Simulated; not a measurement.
# F4Cl4Sn4, r2SCAN: a self-consistent calculation at fixed positions

Program: an electronic-structure code (development build), plane waves with its own PAW datasets. The cell is strained, with displaced atoms. It was generated, and needn't be a real material.

## Input

Lengths are in Å, energies in eV and positions fractional. Keys for the starting density, mixing and convergence are left out.

```yaml
crystal:
  lattice:
    - [6.173699, -0.119019, 0.117442]
    - [-0.084805, 4.402767, -0.016175]
    - [0.194317, -0.03756, 10.320946]
  atoms:
    - { symbol: F, position: [0.383723, 0.233116, 0.522842] }
    - { symbol: F, position: [0.10207, 0.765532, 0.035169] }
    - { symbol: F, position: [0.914139, 0.232431, 0.972071] }
    - { symbol: F, position: [0.624426, 0.759123, 0.474958] }
    - { symbol: Cl, position: [0.395483, 0.245128, 0.868812] }
    - { symbol: Cl, position: [0.126472, 0.713013, 0.379676] }
    - { symbol: Cl, position: [0.907893, 0.256443, 0.634836] }
    - { symbol: Cl, position: [0.62702, 0.738034, 0.161577] }
    - { symbol: Sn, position: [0.186306, 0.211279, 0.080936] }
    - { symbol: Sn, position: [0.257194, 0.755669, 0.599685] }
    - { symbol: Sn, position: [0.721462, 0.266547, 0.414445] }
    - { symbol: Sn, position: [0.775227, 0.762392, 0.886951] }
kpoints:
  mp_grid: { grid: [3, 4, 2], shift: [0.5, 0.0, 0.0] }
magnetization:
  spin_polarized: false
scf:
  occupations: { method: fermi_dirac }
  lower_state_search: "off"
hamiltonian:
  pseudopotentials: { kind: paw }
  xc: r2scan
basis:
  ecutwfc: 500
```

## Result

- Free energy: -31736.4407 eV per cell, -2644.7034 eV per atom (its zero depends on the PAW datasets)
- Energy extrapolated to zero smearing: -31736.4407 eV per cell
- Valence electrons: 112
- k-points at the start of the run: 14
- Spin: not polarised

Electrons near each atom are the smooth valence density's integral over a sphere (radii in Å: F 0.96, Cl 1.28, Sn 1.40). The spheres may overlap, only waves up to 11 Å⁻¹ are summed, and the values aren't ionic charges.

| Atom | Electrons |
|---|---|
| F 1 | 6.70 |
| F 2 | 6.74 |
| F 3 | 6.74 |
| F 4 | 6.70 |
| Cl 5 | 6.22 |
| Cl 6 | 6.23 |
| Cl 7 | 6.23 |
| Cl 8 | 6.14 |
| Sn 9 | 12.16 |
| Sn 10 | 11.93 |
| Sn 11 | 11.90 |
| Sn 12 | 11.75 |

Long-wave Fourier components of the smooth valence density, as its integral over the cell times exp(-iG·r), in electrons:

| h k l | d, Å | Re | Im |
|---|---|---|---|
| 0 0 1 | 10.315 | -1.85 | 2.20 |
| 1 0 0 | 6.167 | 5.37 | -0.17 |
| 1 0 1 | 5.383 | 16.9 | -0.59 |
| 1 0 -1 | 5.207 | 15.2 | -1.65 |
| 0 0 2 | 5.158 | 37.1 | 0.75 |
| 0 1 0 | 4.400 | 3.24 | 0.19 |
| 0 1 -1 | 4.056 | 7.53 | -2.67 |
| 0 1 1 | 4.038 | 1.08 | -0.40 |
| 1 0 2 | 4.032 | -24.6 | -8.31 |
| 1 0 -2 | 3.885 | 31.4 | 0.79 |
| 1 -1 0 | 3.649 | 1.74 | -1.23 |
| 1 1 0 | 3.519 | -0.33 | -3.63 |
| 1 -1 1 | 3.470 | 24.2 | 2.26 |
| 0 0 3 | 3.438 | -3.46 | -1.55 |

This state isn't known to be the ground state.
